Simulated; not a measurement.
# Cu3NbS4, r2SCAN: a self-consistent calculation at fixed positions

Program: an electronic-structure code (development build), plane waves with its own PAW datasets. The cell is strained, with displaced atoms. It was generated, and needn't be a real material.

## Input

Lengths are in Å, energies in eV and positions fractional. Keys for the starting density, mixing and convergence are left out.

```yaml
crystal:
  lattice:
    - [5.675901, 0.072557, 0.051113]
    - [0.072557, 5.443738, -0.174664]
    - [0.051113, -0.174664, 5.358208]
  atoms:
    - { symbol: Cu, position: [0.499244, 0.964675, 0.007944] }
    - { symbol: Cu, position: [0.98915, 0.517404, 0.990685] }
    - { symbol: Cu, position: [0.021547, 0.980296, 0.52276] }
    - { symbol: Nb, position: [0.982968, 0.022404, 0.013297] }
    - { symbol: S, position: [0.229971, 0.260647, 0.227604] }
    - { symbol: S, position: [0.254206, 0.748907, 0.754971] }
    - { symbol: S, position: [0.750574, 0.766136, 0.267005] }
    - { symbol: S, position: [0.750266, 0.250907, 0.745232] }
kpoints:
  mp_grid: { grid: [3, 4, 4], shift: [0.5, 0.5, 0.5] }
magnetization:
  spin_polarized: true
scf:
  occupations: { method: cold, width: 0.0951 }
hamiltonian:
  pseudopotentials: { kind: paw }
  xc: r2scan
basis:
  ecutwfc: 500
```

## Result

- Free energy: -28085.7300 eV per cell, -3510.7162 eV per atom (its zero depends on the PAW datasets)
- Energy extrapolated to zero smearing: -28085.7300 eV per cell
- Valence electrons: 94
- k-points at the start of the run: 24
- Spin: collinear, with every site's spin moment under 0.01 μB

Electrons near each atom are the smooth valence density's integral over a sphere (radii in Å: Cu 1.40, Nb 1.40, S 1.32). The spheres may overlap, only waves up to 11 Å⁻¹ are summed, and the values aren't ionic charges.

| Atom | Electrons |
|---|---|
| Cu 1 | 18.65 |
| Cu 2 | 18.76 |
| Cu 3 | 18.76 |
| Nb 4 | 11.67 |
| S 5 | 5.50 |
| S 6 | 5.44 |
| S 7 | 5.43 |
| S 8 | 5.39 |

Long-wave Fourier components of the smooth valence density, as the integral over the cell of the density times exp(-iG·r), in electrons:

| h k l | d, Å | Re | Im |
|---|---|---|---|
| 1 0 0 | 5.674 | 28.1 | -0.08 |
| 0 1 0 | 5.434 | 27.1 | 6.37 |
| 0 0 1 | 5.349 | 27.7 | 1.85 |
| 1 1 0 | 3.978 | -7.02 | -3.38 |
| 0 1 -1 | 3.942 | -7.38 | 1.74 |
| 1 0 1 | 3.931 | -6.87 | 5.68 |
| 1 -1 0 | 3.872 | -7.74 | -0.22 |
| 1 0 -1 | 3.854 | -7.61 | 0.19 |
| 0 1 1 | 3.694 | -8.03 | 1.19 |
| 1 1 -1 | 3.245 | -37.4 | -16.1 |
| 1 -1 1 | 3.230 | -34.9 | -4.06 |
| 1 1 1 | 3.142 | -37.0 | 9.71 |
| 1 -1 -1 | 3.051 | -37.7 | 15.3 |
| 2 0 0 | 2.837 | 38.9 | -0.84 |

This state isn't known to be the ground state.
